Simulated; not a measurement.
# Ba2Zn2S2O2, PBE: a self-consistent calculation at fixed positions

Program: an electronic-structure code (development build), plane waves with its own PAW datasets. The cell is strained, with displaced atoms. It was generated, and needn't be a real material.

## Input

Lengths are in Å, energies in eV and positions fractional. Keys for the starting density, mixing and convergence are left out.

```yaml
crystal:
  lattice:
    - [4.036808, -0.004093, -0.064735]
    - [2.025044, -6.48463, -0.017193]
    - [0.099956, 0.014444, -6.11511]
  atoms:
    - { symbol: Ba, position: [0.395349, 0.24728, 0.736247] }
    - { symbol: Ba, position: [0.668112, 0.789181, 0.255151] }
    - { symbol: Zn, position: [0.098469, 0.805862, 0.705087] }
    - { symbol: Zn, position: [0.928996, 0.214265, 0.257323] }
    - { symbol: S, position: [0.68878, 0.598324, 0.768329] }
    - { symbol: S, position: [0.333855, 0.391408, 0.244129] }
    - { symbol: O, position: [0.028175, 0.990033, 0.018706] }
    - { symbol: O, position: [0.950693, 0.009454, 0.52757] }
kpoints:
  mp_grid: { grid: [5, 3, 3], shift: [0.5, 0.0, 0.0] }
magnetization:
  spin_polarized: false
scf:
  occupations: { method: fermi_dirac }
  lower_state_search: "off"
hamiltonian:
  pseudopotentials: { kind: paw }
  xc: pbe
basis:
  ecutwfc: 420
```

## Result

- Free energy: -21484.6247 eV per cell, -2685.5781 eV per atom (its zero depends on the PAW datasets)
- Energy extrapolated to zero smearing: -21484.6247 eV per cell
- Valence electrons: 68
- k-points at the start of the run: 23
- Spin: not polarised

Electrons near each atom are the smooth valence density's integral over a sphere (radii in Å: Ba 1.40, Zn 1.40, S 1.32, O 0.95). The spheres may overlap, only waves up to 11 Å⁻¹ are summed, and the values aren't ionic charges.

| Atom | Electrons |
|---|---|
| Ba 1 | 7.39 |
| Ba 2 | 7.38 |
| Zn 3 | 11.87 |
| Zn 4 | 11.45 |
| S 5 | 5.37 |
| S 6 | 5.41 |
| O 7 | 5.57 |
| O 8 | 5.72 |

Long-wave Fourier components of the smooth valence density, as the integral over the cell of the density times exp(-iG·r), in electrons:

| h k l | d, Å | Re | Im |
|---|---|---|---|
| 0 1 0 | 6.482 | 11.5 | -0.86 |
| 0 0 1 | 6.113 | -3.48 | -0.13 |
| 0 1 -1 | 4.458 | 10.6 | -0.84 |
| 0 1 1 | 4.437 | -13.6 | -1.11 |
| 1 1 0 | 3.855 | 14.4 | 1.28 |
| 1 0 0 | 3.851 | 16.4 | 0.80 |
| 1 0 1 | 3.307 | 6.72 | -2.37 |
| 1 1 1 | 3.305 | -11.9 | -0.38 |
| 0 2 0 | 3.241 | -10.8 | 3.70 |
| 1 1 -1 | 3.218 | 8.11 | -6.06 |
| 1 0 -1 | 3.212 | -10.6 | 0.84 |
| 0 0 2 | 3.056 | -19.1 | -6.38 |
| 1 2 0 | 2.953 | 8.26 | 0.98 |
| 1 -1 0 | 2.946 | 13.6 | -0.18 |

This state isn't known to be the ground state.
